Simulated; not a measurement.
# Tl2Ga2Se3, r2SCAN: a self-consistent calculation at fixed positions

Program: an electronic-structure code (development build), plane waves with its own PAW datasets. The cell is a crystal's, with a point defect. It was generated, and needn't be a real material.

## Input

Lengths are in Å, energies in eV and positions fractional. Keys for the starting density, mixing and convergence are left out.

```yaml
crystal:
  lattice:
    - [0.085519, -0.057561, 6.458783]
    - [3.997276, -3.9786, 3.31917]
    - [3.989037, 4.05588, -3.211848]
  atoms:
    - { symbol: Tl, position: [0.2227, 0.022631, 0.987982] }
    - { symbol: Tl, position: [0.779421, 0.976201, 0.001262] }
    - { symbol: Ga, position: [0.734205, 0.503025, 0.475319] }
    - { symbol: Ga, position: [0.265878, 0.482963, 0.513238] }
    - { symbol: Se, position: [0.155958, 0.161412, 0.492701] }
    - { symbol: Se, position: [0.31206, 0.486604, 0.17217] }
    - { symbol: Se, position: [0.851879, 0.802537, 0.513227] }
kpoints:
  mp_grid: { grid: [4, 3, 3], shift: [0.5, 0.0, 0.5] }
magnetization:
  spin_polarized: false
scf:
  occupations: { method: fermi_dirac }
  lower_state_search: "off"
hamiltonian:
  pseudopotentials: { kind: paw }
  xc: r2scan
total_charge: -1
basis:
  ecutwfc: 500
```

## Result

- Free energy: -46926.8824 eV per cell, -6703.8403 eV per atom (its zero depends on the PAW datasets)
- Energy extrapolated to zero smearing: -46926.8327 eV per cell
- Valence electrons: 101
- k-points at the start of the run: 18
- Spin: not polarised

Electrons near each atom are the smooth valence density's integral over a sphere (radii in Å: Tl 1.40, Ga 1.40, Se 1.40). The spheres may overlap, only waves up to 11 Å⁻¹ are summed, and the values aren't ionic charges.

| Atom | Electrons |
|---|---|
| Tl 1 | 11.22 |
| Tl 2 | 11.22 |
| Ga 3 | 12.06 |
| Ga 4 | 12.10 |
| Se 5 | 15.11 |
| Se 6 | 15.14 |
| Se 7 | 15.15 |

Long-wave Fourier components of the smooth valence density, as its integral over the cell times exp(-iG·r), in electrons:

| h k l | d, Å | Re | Im |
|---|---|---|---|
| 0 0 1 | 5.698 | -23.3 | -12.0 |
| 0 1 0 | 5.587 | -4.02 | -0.77 |
| 1 1 0 | 5.087 | -7.79 | 12.1 |
| 1 1 -1 | 5.064 | 6.88 | 11.5 |
| 1 0 0 | 4.973 | 11.9 | -13.1 |
| 1 0 -1 | 4.955 | -3.28 | -10.5 |
| 0 1 1 | 3.991 | 18.9 | 11.6 |
| 0 1 -1 | 3.987 | 23.3 | -13.1 |
| 2 1 -1 | 3.228 | 0.20 | 6.73 |
| 1 1 1 | 3.164 | 19.1 | 2.63 |
| 1 2 0 | 3.148 | -25.7 | -15.5 |
| 1 1 -2 | 3.147 | -28.6 | -4.70 |
| 1 2 -1 | 3.141 | 25.4 | -2.48 |
| 1 0 1 | 3.135 | -18.1 | -0.37 |

This state isn't known to be the ground state.
